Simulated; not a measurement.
# NaO3Fe2, a composed functional: a self-consistent calculation at fixed positions

Program: an electronic-structure code (development build), plane waves with its own PAW datasets. The cell matches entry 1529899 of the Crystallography Open Database, at 1.040 times its volume per atom.

## Input

Lengths are in Å, energies in eV and positions fractional. Keys for the starting density, mixing and convergence are left out.

```yaml
crystal:
  lattice:
    - [3.08692351, 0.0, 0.0]
    - [-1.54346176, 2.67335478, 0.0]
    - [0.0, 0.0, 7.87991174]
  atoms:
    - { symbol: Na, position: [0.0, 0.0, 0.5] }
    - { symbol: O, position: [0.33333, 0.66667, 0.665] }
    - { symbol: O, position: [0.66667, 0.33333, 0.335] }
    - { symbol: O, position: [0.0, 0.0, 0.0] }
    - { symbol: Fe, position: [0.33333, 0.66667, 0.1647], spin: 4.0 }
    - { symbol: Fe, position: [0.66667, 0.33333, 0.8353], spin: 4.0 }
kpoints:
  mp_grid: { grid: [4, 4, 1], shift: [0, 0, 0] }
magnetization:
  spin_polarized: true
scf:
  occupations: { method: fermi_dirac }
hamiltonian:
  pseudopotentials: { kind: paw }
  xc:
    exchange: hjs_pbesol
    correlation: pbesol
    exx: { coeff: 0.299, omega: 0.151 }
basis:
  ecutwfc: 420
```

## Result

The hybrid ran on the mesh above. Its free energy and density were then corrected to a 7×7×3 mesh, by adding the change that a PBEsol run showed between the two meshes.

- Free energy: -12085.8210 eV per cell, -2014.3035 eV per atom (its zero depends on the PAW datasets)
- Valence electrons: 59
- Spin: collinear
- Total spin moment of the cell: about 9.0 μB

Electrons near each atom are the smooth valence density's integral over a sphere (radii in Å: Na 1.40, O 0.95, Fe 1.40). The spheres may overlap, only waves up to 11 Å⁻¹ are summed, and the values aren't ionic charges. The spin moments are the program's own, from other spheres that don't overlap.

| Atom | Electrons | Spin moment, μB |
|---|---|---|
| Na 1 | 8.86 | 0.00 |
| O 2 | 5.62 | 0.35 |
| O 3 | 5.62 | 0.35 |
| O 4 | 5.70 | 0.27 |
| Fe 5 | 15.08 | 3.88 |
| Fe 6 | 15.08 | 3.88 |

Long-wave Fourier components of the smooth valence density, as its integral over the cell times exp(-iG·r), in electrons:

| h k l | d, Å | Re | Im |
|---|---|---|---|
| 0 0 1 | 7.880 | 6.54 | 0.00 |
| 0 0 2 | 3.940 | -4.65 | 0.00 |
| 0 1 0 | 2.673 | -4.11 | 0.04 |
| 1 0 0 | 2.673 | -4.14 | 0.00 |
| 1 -1 0 | 2.673 | -4.11 | -0.04 |
| 0 0 3 | 2.627 | -14.7 | 0.00 |
| 0 1 1 | 2.532 | 3.71 | 0.06 |
| 0 1 -1 | 2.532 | -14.5 | 0.00 |
| 1 0 1 | 2.532 | -14.6 | 0.00 |
| 1 0 -1 | 2.532 | 3.72 | 0.00 |
| 1 -1 1 | 2.532 | 3.71 | -0.06 |
| 1 -1 -1 | 2.532 | -14.5 | 0.00 |
| 0 1 2 | 2.212 | 34.3 | 0.00 |
| 0 1 -2 | 2.212 | -3.89 | -0.04 |

This state isn't known to be the ground state.
